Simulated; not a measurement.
# PdTiS2, a composed functional: a self-consistent calculation at fixed positions

Program: an electronic-structure code (development build), plane waves with its own PAW datasets. The cell is a known structure type with other elements put in, at an estimated volume. It was generated, and needn't be a real material.

## Input

Lengths are in Å, energies in eV and positions fractional. Keys for the starting density, mixing and convergence are left out.

```yaml
crystal:
  lattice:
    - [1.716506, 2.973076, 0.0]
    - [-1.716506, 2.973076, 0.0]
    - [-1.716506, 0.991022, 7.05307]
  atoms:
    - { symbol: Pd, position: [0.8327, 0.3346, 0.4982], spin: 1.0 }
    - { symbol: Ti, position: [0.3333, 0.3334, 0.9999], spin: 1.0 }
    - { symbol: S, position: [0.9403, 0.1194, 0.821], spin: 0.0 }
    - { symbol: S, position: [0.7253, 0.5494, 0.176], spin: 0.0 }
kpoints:
  mp_grid: { grid: [4, 4, 2], shift: [0, 0, 0] }
magnetization:
  spin_polarized: true
scf:
  occupations: { method: fermi_dirac }
hamiltonian:
  pseudopotentials: { kind: paw }
  xc:
    exchange: pbe
    correlation: pbe
    exx: { coeff: 0.11, omega: 0.326 }
basis:
  ecutwfc: 420
```

## Result

The hybrid ran on the mesh above. Its free energy and density were then corrected to a 6×6×3 mesh, by adding the change that a PBE run showed between the two meshes.

- Free energy: -11281.3581 eV per cell, -2820.3395 eV per atom (its zero depends on the PAW datasets)
- Valence electrons: 42
- k-points at the start of the run: 14
- Spin: collinear, with every site's spin moment under 0.01 μB

Electrons near each atom are the smooth valence density's integral over a sphere (radii in Å: Pd 1.40, Ti 1.40, S 1.32). The spheres may overlap, only waves up to 11 Å⁻¹ are summed, and the values aren't ionic charges.

| Atom | Electrons |
|---|---|
| Pd 1 | 17.28 |
| Ti 2 | 11.40 |
| S 3 | 5.68 |
| S 4 | 5.70 |

Long-wave Fourier components of the smooth valence density, as its integral over the cell times exp(-iG·r), in electrons:

| h k l | d, Å | Re | Im |
|---|---|---|---|
| 0 0 1 | 7.053 | -1.30 | -0.14 |
| 0 0 2 | 3.526 | 17.2 | 0.23 |
| 1 0 0 | 2.944 | 4.10 | 7.22 |
| 1 1 0 | 2.944 | 4.10 | -7.22 |
| 0 1 1 | 2.944 | 4.11 | 7.22 |
| 0 1 0 | 2.862 | -9.68 | -16.6 |
| 1 0 -1 | 2.862 | -9.67 | -16.6 |
| 1 1 1 | 2.862 | -9.67 | 16.6 |
| 1 0 1 | 2.592 | -6.41 | -11.3 |
| 1 1 -1 | 2.592 | -6.41 | 11.3 |
| 0 1 2 | 2.592 | -6.41 | -11.3 |
| 0 1 -1 | 2.433 | 0.29 | 0.25 |
| 1 0 -2 | 2.433 | 0.29 | 0.25 |
| 1 1 2 | 2.433 | 0.29 | -0.25 |

This state isn't known to be the ground state.
